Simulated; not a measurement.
# Sc2Sn2Sm2, PBE: a self-consistent calculation at fixed positions

Program: an electronic-structure code (development build), plane waves with its own PAW datasets. The cell is a known structure type with other elements put in, then strained and with its atoms displaced. It was generated, and needn't be a real material.

## Input

Lengths are in Å, energies in eV and positions fractional. Keys for the starting density, mixing and convergence are left out.

```yaml
crystal:
  lattice:
    - [-0.010342, 4.534816, 0.02083]
    - [4.349059, -0.010342, 0.016544]
    - [2.139108, 2.224151, -7.904754]
  atoms:
    - { symbol: Sc, position: [0.511677, 0.996158, 0.003668] }
    - { symbol: Sc, position: [0.997025, 0.496301, 0.003629] }
    - { symbol: Sn, position: [0.110758, 0.120447, 0.75354] }
    - { symbol: Sn, position: [0.873256, 0.88127, 0.235448] }
    - { symbol: Sm, position: [0.321001, 0.322717, 0.350007] }
    - { symbol: Sm, position: [0.681923, 0.661778, 0.647809] }
kpoints:
  mp_grid: { grid: [4, 4, 3], shift: [0.0, 0.5, 0.5] }
magnetization:
  spin_polarized: true
scf:
  occupations: { method: fermi_dirac }
hamiltonian:
  pseudopotentials: { kind: paw }
  xc: pbe
basis:
  ecutwfc: 420
```

## Result

- Free energy: -32812.4372 eV per cell, -5468.7395 eV per atom (its zero depends on the PAW datasets)
- Energy extrapolated to zero smearing: -32812.1464 eV per cell
- Valence electrons: 82
- k-points at the start of the run: 24
- Spin: collinear
- Total spin moment of the cell: about 12.1 μB

Electrons near each atom are the smooth valence density's integral over a sphere (radii in Å: Sc 1.40, Sn 1.40, Sm 1.40). The spheres may overlap, only waves up to 11 Å⁻¹ are summed, and the values aren't ionic charges. The spin moments are the program's own, from other spheres that don't overlap.

| Atom | Electrons | Spin moment, μB |
|---|---|---|
| Sc 1 | 9.58 | 0.08 |
| Sc 2 | 9.62 | 0.04 |
| Sn 3 | 12.52 | -0.05 |
| Sn 4 | 12.57 | -0.04 |
| Sm 5 | 13.75 | 5.67 |
| Sm 6 | 13.74 | 5.65 |

Long-wave Fourier components of the smooth valence density, as its integral over the cell times exp(-iG·r), in electrons:

| h k l | d, Å | Re | Im |
|---|---|---|---|
| 0 0 1 | 7.923 | 4.38 | -0.52 |
| 1 0 0 | 4.370 | 5.82 | 1.65 |
| 1 0 1 | 4.349 | 4.20 | 2.11 |
| 0 1 0 | 4.202 | 4.24 | -0.62 |
| 0 1 1 | 4.186 | 5.58 | -0.07 |
| 0 0 2 | 3.962 | -11.1 | -2.21 |
| 1 0 -1 | 3.457 | 7.56 | 0.17 |
| 1 0 2 | 3.425 | 7.53 | -0.69 |
| 0 1 -1 | 3.370 | 7.54 | 1.28 |
| 0 1 2 | 3.345 | 7.10 | 0.43 |
| 1 -1 0 | 3.146 | 22.2 | 0.58 |
| 1 1 1 | 3.131 | 22.1 | 2.54 |
| 1 -1 -1 | 2.925 | -22.3 | 1.09 |
| 1 1 0 | 2.924 | -21.1 | -0.28 |

This state isn't known to be the ground state. An open f shell has many self-consistent states, and a run often ends in a higher one.
